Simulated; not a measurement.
# KIr4O8, a composed functional: a self-consistent calculation at fixed positions

Program: an electronic-structure code (development build), plane waves with its own PAW datasets. The cell matches entry 4338122 of the Crystallography Open Database, at 0.986 times its volume per atom.

## Input

Lengths are in Å, energies in eV and positions fractional. Keys for the starting density, mixing and convergence are left out.

```yaml
crystal:
  lattice:
    - [-5.00014443, 5.00014443, 1.56713518]
    - [5.00014443, -5.00014443, 1.56713518]
    - [5.00014443, 5.00014443, -1.56713518]
  atoms:
    - { symbol: K, position: [0.5, 0.5, 0.0] }
    - { symbol: Ir, position: [0.1664, 0.35113, 0.51753] }
    - { symbol: Ir, position: [0.35113, 0.8336, 0.18472] }
    - { symbol: Ir, position: [0.8336, 0.64887, 0.48247] }
    - { symbol: Ir, position: [0.64887, 0.1664, 0.81528] }
    - { symbol: O, position: [0.5451, 0.8402, 0.3853] }
    - { symbol: O, position: [0.8402, 0.4549, 0.2951] }
    - { symbol: O, position: [0.4549, 0.1598, 0.6147] }
    - { symbol: O, position: [0.1598, 0.5451, 0.7049] }
    - { symbol: O, position: [0.7968, 0.8484, 0.6452] }
    - { symbol: O, position: [0.8484, 0.2032, 0.0516] }
    - { symbol: O, position: [0.2032, 0.1516, 0.3548] }
    - { symbol: O, position: [0.1516, 0.7968, 0.9484] }
kpoints:
  mp_grid: { grid: [6, 6, 3], shift: [0.0, 0.0, 0.0] }
magnetization:
  spin_polarized: false
scf:
  occupations: { method: fermi_dirac }
  lower_state_search: "off"
hamiltonian:
  pseudopotentials: { kind: paw }
  xc: { exchange: { rpbe: 0.6, b88: 0.4 }, correlation: lyp }
basis:
  ecutwfc: 420
```

## Result

- Free energy: -53873.2374 eV per cell, -4144.0952 eV per atom (its zero depends on the PAW datasets)
- Energy extrapolated to zero smearing: -53873.1079 eV per cell
- Valence electrons: 125
- k-points at the start of the run: 56
- Spin: not polarised

Electrons near each atom are the smooth valence density's integral over a sphere (radii in Å: K 1.40, Ir 1.40, O 0.95). The spheres may overlap, only waves up to 11 Å⁻¹ are summed, and the values aren't ionic charges.

| Atom | Electrons |
|---|---|
| K 1 | 7.83 |
| Ir 2 | 16.56 |
| Ir 3 | 16.56 |
| Ir 4 | 16.56 |
| Ir 5 | 16.56 |
| O 6 | 5.81 |
| O 7 | 5.81 |
| O 8 | 5.81 |
| O 9 | 5.81 |
| O 10 | 5.75 |
| O 11 | 5.75 |
| O 12 | 5.75 |
| O 13 | 5.75 |

Long-wave Fourier components of the smooth valence density, as its integral over the cell times exp(-iG·r), in electrons:

| h k l | d, Å | Re | Im |
|---|---|---|---|
| 1 -1 0 | 7.071 | -18.1 | 0.00 |
| 0 0 1 | 7.071 | -18.1 | 0.00 |
| 1 -1 -1 | 5.000 | -22.6 | 0.00 |
| 1 -1 1 | 5.000 | -22.6 | 0.00 |
| 2 -2 0 | 3.536 | 10.6 | 0.00 |
| 0 0 2 | 3.536 | 10.6 | 0.00 |
| 2 -2 -1 | 3.162 | 33.4 | 0.00 |
| 1 -1 -2 | 3.162 | 18.4 | 0.00 |
| 1 -1 2 | 3.162 | 33.4 | 0.00 |
| 2 -2 1 | 3.162 | 18.4 | 0.00 |
| 0 1 0 | 2.991 | -2.80 | 0.00 |
| 0 1 -1 | 2.991 | -2.80 | 0.00 |
| 1 0 0 | 2.991 | -2.80 | 0.00 |
| 1 0 -1 | 2.991 | -2.80 | 0.00 |

This state isn't known to be the ground state.
